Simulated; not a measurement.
# SmNi2Si2, PBE: a self-consistent calculation at fixed positions

Program: an electronic-structure code (development build), plane waves with its own PAW datasets. The cell is a crystal's, with a point defect. It was generated, and needn't be a real material.

## Input

Lengths are in Å, energies in eV and positions fractional. Keys for the starting density, mixing and convergence are left out.

```yaml
crystal:
  lattice:
    - [0.033056, 4.070858, -0.146072]
    - [4.049843, 0.033056, 0.032718]
    - [2.002253, 2.226955, -4.66416]
  atoms:
    - { symbol: Sm, position: [0.008421, 0.009633, 0.980911] }
    - { symbol: Ni, position: [0.74301, 0.245498, 0.496057] }
    - { symbol: Si, position: [0.254123, 0.753887, 0.49513] }
    - { symbol: Ni, position: [0.414123, 0.343069, 0.238116] }
    - { symbol: Si, position: [0.627614, 0.617316, 0.756018] }
kpoints:
  mp_grid: { grid: [5, 5, 4], shift: [0.0, 0.0, 0.0] }
magnetization:
  spin_polarized: false
scf:
  occupations: { method: fermi_dirac }
  lower_state_search: "off"
hamiltonian:
  pseudopotentials: { kind: paw }
  xc: pbe
basis:
  ecutwfc: 420
```

## Result

- Free energy: -21193.8198 eV per cell, -4238.7640 eV per atom (its zero depends on the PAW datasets)
- Energy extrapolated to zero smearing: -21193.4231 eV per cell
- Valence electrons: 60
- k-points at the start of the run: 51
- Spin: not polarised

Electrons near each atom are the smooth valence density's integral over a sphere (radii in Å: Sm 1.40, Ni 1.38, Si 1.40). The spheres may overlap, only waves up to 11 Å⁻¹ are summed, and the values aren't ionic charges.

| Atom | Electrons |
|---|---|
| Sm 1 | 13.79 |
| Ni 2 | 17.88 |
| Si 3 | 3.68 |
| Ni 4 | 18.08 |
| Si 5 | 3.83 |

Long-wave Fourier components of the smooth valence density, as its integral over the cell times exp(-iG·r), in electrons:

| h k l | d, Å | Re | Im |
|---|---|---|---|
| 0 0 1 | 4.598 | -5.04 | -12.5 |
| 1 0 1 | 3.821 | 1.55 | -1.36 |
| 0 1 0 | 3.730 | 1.34 | -25.1 |
| 0 1 1 | 3.682 | -4.66 | 19.7 |
| 1 0 0 | 3.618 | -4.38 | 6.16 |
| 1 1 1 | 2.893 | 8.34 | -0.83 |
| 1 -1 0 | 2.843 | 6.81 | -5.98 |
| 1 0 2 | 2.539 | 15.9 | 20.6 |
| 1 1 2 | 2.494 | 21.0 | -9.30 |
| 1 -1 1 | 2.491 | 15.3 | -9.49 |
| 0 1 -1 | 2.465 | 16.7 | 3.40 |
| 0 1 2 | 2.424 | 12.9 | 0.24 |
| 1 1 0 | 2.405 | 19.6 | 11.7 |
| 1 0 -1 | 2.364 | 12.3 | -23.0 |

This state isn't known to be the ground state.
